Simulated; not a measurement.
# As4Ni4Pt4, PBE: a self-consistent calculation at fixed positions

Program: an electronic-structure code (development build), plane waves with its own PAW datasets. The cell is a known structure type with other elements put in, then strained and with its atoms displaced. It was generated, and needn't be a real material.

## Input

Lengths are in Å, energies in eV and positions fractional. Keys for the starting density, mixing and convergence are left out.

```yaml
crystal:
  lattice:
    - [6.271482, 0.014414, 0.013946]
    - [0.009428, 4.000242, -0.002475]
    - [0.015863, -0.004305, 7.081234]
  atoms:
    - { symbol: As, position: [0.215473, 0.307362, 0.609661] }
    - { symbol: As, position: [0.282951, 0.738502, 0.149395] }
    - { symbol: As, position: [0.743916, 0.289327, 0.879014] }
    - { symbol: As, position: [0.763932, 0.741102, 0.412924] }
    - { symbol: Ni, position: [0.789027, 0.258186, 0.565962] }
    - { symbol: Ni, position: [0.708538, 0.743989, 0.061775] }
    - { symbol: Ni, position: [0.342699, 0.247383, 0.914684] }
    - { symbol: Ni, position: [0.199645, 0.790549, 0.459224] }
    - { symbol: Pt, position: [0.5803, 0.245525, 0.315277] }
    - { symbol: Pt, position: [0.96358, 0.691774, 0.811638] }
    - { symbol: Pt, position: [0.022106, 0.180086, 0.257295] }
    - { symbol: Pt, position: [0.43588, 0.751876, 0.694934] }
kpoints:
  mp_grid: { grid: [3, 5, 3], shift: [0.0, 0.0, 0.5] }
magnetization:
  spin_polarized: false
scf:
  occupations: { method: fermi_dirac, width: 0.0459 }
  lower_state_search: "off"
hamiltonian:
  pseudopotentials: { kind: paw }
  xc: pbe
basis:
  ecutwfc: 420
```

## Result

- Free energy: -92872.3347 eV per cell, -7739.3612 eV per atom (its zero depends on the PAW datasets)
- Energy extrapolated to zero smearing: -92872.3048 eV per cell
- Valence electrons: 204
- k-points at the start of the run: 23
- Spin: not polarised

Electrons near each atom are the smooth valence density's integral over a sphere (radii in Å: As 1.40, Ni 1.38, Pt 1.40). The spheres may overlap, only waves up to 11 Å⁻¹ are summed, and the values aren't ionic charges.

| Atom | Electrons |
|---|---|
| As 1 | 14.61 |
| As 2 | 14.12 |
| As 3 | 14.70 |
| As 4 | 14.58 |
| Ni 5 | 18.41 |
| Ni 6 | 17.84 |
| Ni 7 | 17.66 |
| Ni 8 | 18.45 |
| Pt 9 | 17.21 |
| Pt 10 | 17.23 |
| Pt 11 | 17.04 |
| Pt 12 | 17.21 |

Long-wave Fourier components of the smooth valence density, as its integral over the cell times exp(-iG·r), in electrons:

| h k l | d, Å | Re | Im |
|---|---|---|---|
| 0 0 1 | 7.081 | -12.5 | 3.95 |
| 1 0 0 | 6.271 | -0.76 | 5.92 |
| 1 0 1 | 4.705 | -5.16 | 2.44 |
| 1 0 -1 | 4.684 | -15.2 | 6.35 |
| 0 1 0 | 4.000 | -4.35 | 0.98 |
| 0 0 2 | 3.541 | 5.27 | 9.48 |
| 0 1 -1 | 3.485 | -10.3 | 17.3 |
| 0 1 1 | 3.481 | 1.95 | -10.2 |
| 1 1 0 | 3.380 | 8.97 | -3.60 |
| 1 -1 0 | 3.365 | -7.36 | -6.86 |
| 2 0 0 | 3.136 | -45.4 | 5.53 |
| 1 0 2 | 3.089 | -13.9 | 11.0 |
| 1 0 -2 | 3.077 | 8.02 | 3.62 |
| 1 1 1 | 3.052 | -28.2 | -6.04 |

This state isn't known to be the ground state.
